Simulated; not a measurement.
# Au4Na4O6, PBE: a self-consistent calculation at fixed positions

Program: an electronic-structure code (development build), plane waves with its own PAW datasets. The cell is a known structure type with other elements put in, at an estimated volume. It was generated, and needn't be a real material.

## Input

Lengths are in Å, energies in eV and positions fractional. Keys for the starting density, mixing and convergence are left out.

```yaml
crystal:
  lattice:
    - [5.998034, 0.0, 0.0]
    - [0.0, 6.134072, 0.0]
    - [-2.806163, 0.0, 5.379124]
  atoms:
    - { symbol: Au, position: [0.335, 0.122, 0.073] }
    - { symbol: Au, position: [0.665, 0.622, 0.427] }
    - { symbol: Au, position: [0.665, 0.878, 0.927] }
    - { symbol: Au, position: [0.335, 0.378, 0.573] }
    - { symbol: Na, position: [0.152, 0.846, 0.411] }
    - { symbol: Na, position: [0.848, 0.346, 0.089] }
    - { symbol: Na, position: [0.848, 0.154, 0.589] }
    - { symbol: Na, position: [0.152, 0.654, 0.911] }
    - { symbol: O, position: [0.372, 0.425, 0.247] }
    - { symbol: O, position: [0.628, 0.925, 0.253] }
    - { symbol: O, position: [0.628, 0.575, 0.753] }
    - { symbol: O, position: [0.372, 0.075, 0.747] }
    - { symbol: O, position: [0.0, 0.0, 0.0] }
    - { symbol: O, position: [0.0, 0.5, 0.5] }
kpoints:
  mp_grid: { grid: [4, 3, 4], shift: [0.0, 0.5, 0.5] }
magnetization:
  spin_polarized: false
scf:
  occupations: { method: fermi_dirac }
  lower_state_search: "off"
hamiltonian:
  pseudopotentials: { kind: paw }
  xc: pbe
basis:
  ecutwfc: 420
```

## Result

- Free energy: -61933.6596 eV per cell, -4423.8328 eV per atom (its zero depends on the PAW datasets)
- Energy extrapolated to zero smearing: -61933.5193 eV per cell
- Valence electrons: 148
- k-points at the start of the run: 16
- Spin: not polarised

Electrons near each atom are the smooth valence density's integral over a sphere (radii in Å: Au 1.40, Na 1.40, O 0.95). The spheres may overlap, only waves up to 11 Å⁻¹ are summed, and the values aren't ionic charges.

| Atom | Electrons |
|---|---|
| Au 1 | 18.23 |
| Au 2 | 18.23 |
| Au 3 | 18.23 |
| Au 4 | 18.23 |
| Na 5 | 8.35 |
| Na 6 | 8.35 |
| Na 7 | 8.35 |
| Na 8 | 8.35 |
| O 9 | 5.66 |
| O 10 | 5.66 |
| O 11 | 5.66 |
| O 12 | 5.66 |
| O 13 | 5.69 |
| O 14 | 5.69 |

Long-wave Fourier components of the smooth valence density, as its integral over the cell times exp(-iG·r), in electrons:

| h k l | d, Å | Re | Im |
|---|---|---|---|
| 1 0 0 | 5.318 | -18.5 | 0.00 |
| 0 1 1 | 4.044 | 32.7 | 0.00 |
| 0 1 -1 | 4.044 | 32.7 | 0.00 |
| 1 1 0 | 4.018 | -21.1 | 0.00 |
| 1 -1 0 | 4.018 | 21.1 | 0.00 |
| 1 1 -1 | 3.948 | -6.42 | 0.00 |
| 1 -1 -1 | 3.948 | -6.42 | 0.00 |
| 0 2 0 | 3.067 | 11.9 | 0.00 |
| 1 0 -2 | 3.030 | 26.6 | 0.00 |
| 1 1 1 | 2.786 | -20.1 | 0.00 |
| 1 -1 1 | 2.786 | -20.1 | 0.00 |
| 1 1 -2 | 2.717 | -3.67 | 0.00 |
| 1 -1 -2 | 2.717 | 3.67 | 0.00 |
| 2 1 -1 | 2.693 | 9.30 | 0.00 |

This state isn't known to be the ground state.
